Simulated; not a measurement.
# Y3Ag3Ge3, a composed functional: a self-consistent calculation at fixed positions

Program: an electronic-structure code (development build), plane waves with its own PAW datasets. The cell is a known structure type with other elements put in, then strained and with its atoms displaced. It was generated, and needn't be a real material.

## Input

Lengths are in Å, energies in eV and positions fractional. Keys for the starting density, mixing and convergence are left out.

```yaml
crystal:
  lattice:
    - [7.074145, 0.004592, -0.055998]
    - [-3.533096, 6.159914, 0.030411]
    - [-0.033082, 0.001646, 4.03315]
  atoms:
    - { symbol: "Y", position: [0.59141, 0.013499, 0.983815] }
    - { symbol: "Y", position: [0.41707, 0.411087, 0.005646] }
    - { symbol: "Y", position: [0.012602, 0.58724, 0.992382] }
    - { symbol: Ag, position: [0.330801, 0.661601, 0.497178] }
    - { symbol: Ag, position: [0.668448, 0.329283, 0.523176] }
    - { symbol: Ag, position: [0.005796, 0.008795, 0.994181] }
    - { symbol: Ge, position: [0.254665, 0.004729, 0.494956] }
    - { symbol: Ge, position: [0.756403, 0.761312, 0.493904] }
    - { symbol: Ge, position: [0.992707, 0.248718, 0.514643] }
kpoints:
  mp_grid: { grid: [2, 2, 3], shift: [0, 0, 0] }
magnetization:
  spin_polarized: false
scf:
  occupations: { method: fermi_dirac, width: 0.0494 }
hamiltonian:
  pseudopotentials: { kind: paw }
  xc: { exchange: pbe, correlation: pbe, exx: { coeff: 0.318 } }
basis:
  ecutwfc: 420
```

## Result

The hybrid ran on the mesh above. Its free energy and density were then corrected to a 3×3×5 mesh, by adding the change that a PBE run showed between the two meshes.

- Free energy: -47227.5531 eV per cell, -5247.5059 eV per atom (its zero depends on the PAW datasets)
- Valence electrons: 132
- k-points at the start of the run: 8
- Spin: not polarised

Electrons near each atom are the smooth valence density's integral over a sphere (radii in Å: Y 1.40, Ag 1.40, Ge 1.40). The spheres may overlap, only waves up to 11 Å⁻¹ are summed, and the values aren't ionic charges.

| Atom | Electrons |
|---|---|
| Y 1 | 8.89 |
| Y 2 | 8.86 |
| Y 3 | 8.86 |
| Ag 4 | 18.40 |
| Ag 5 | 18.45 |
| Ag 6 | 18.39 |
| Ge 7 | 13.02 |
| Ge 8 | 12.94 |
| Ge 9 | 13.04 |

Long-wave Fourier components of the smooth valence density, as the integral over the cell of the density times exp(-iG·r), in electrons:

| h k l | d, Å | Re | Im |
|---|---|---|---|
| 0 1 0 | 6.162 | 7.19 | -2.68 |
| 1 0 0 | 6.138 | 6.77 | -0.38 |
| 1 -1 0 | 6.131 | 4.88 | 0.99 |
| 0 0 1 | 4.033 | -27.5 | 3.52 |
| 1 1 0 | 3.554 | 24.7 | -7.53 |
| 1 -2 0 | 3.550 | 25.5 | -10.8 |
| 2 -1 0 | 3.537 | 22.7 | 9.87 |
| 1 -1 -1 | 3.392 | 12.6 | 1.28 |
| 1 0 -1 | 3.392 | 14.7 | -1.55 |
| 0 1 1 | 3.376 | 15.1 | -0.90 |
| 0 1 -1 | 3.373 | 8.84 | -0.59 |
| 1 0 1 | 3.350 | 10.0 | -0.43 |
| 1 -1 1 | 3.347 | 13.4 | -2.49 |
| 0 2 0 | 3.081 | 0.27 | -2.36 |

This state isn't known to be the ground state.
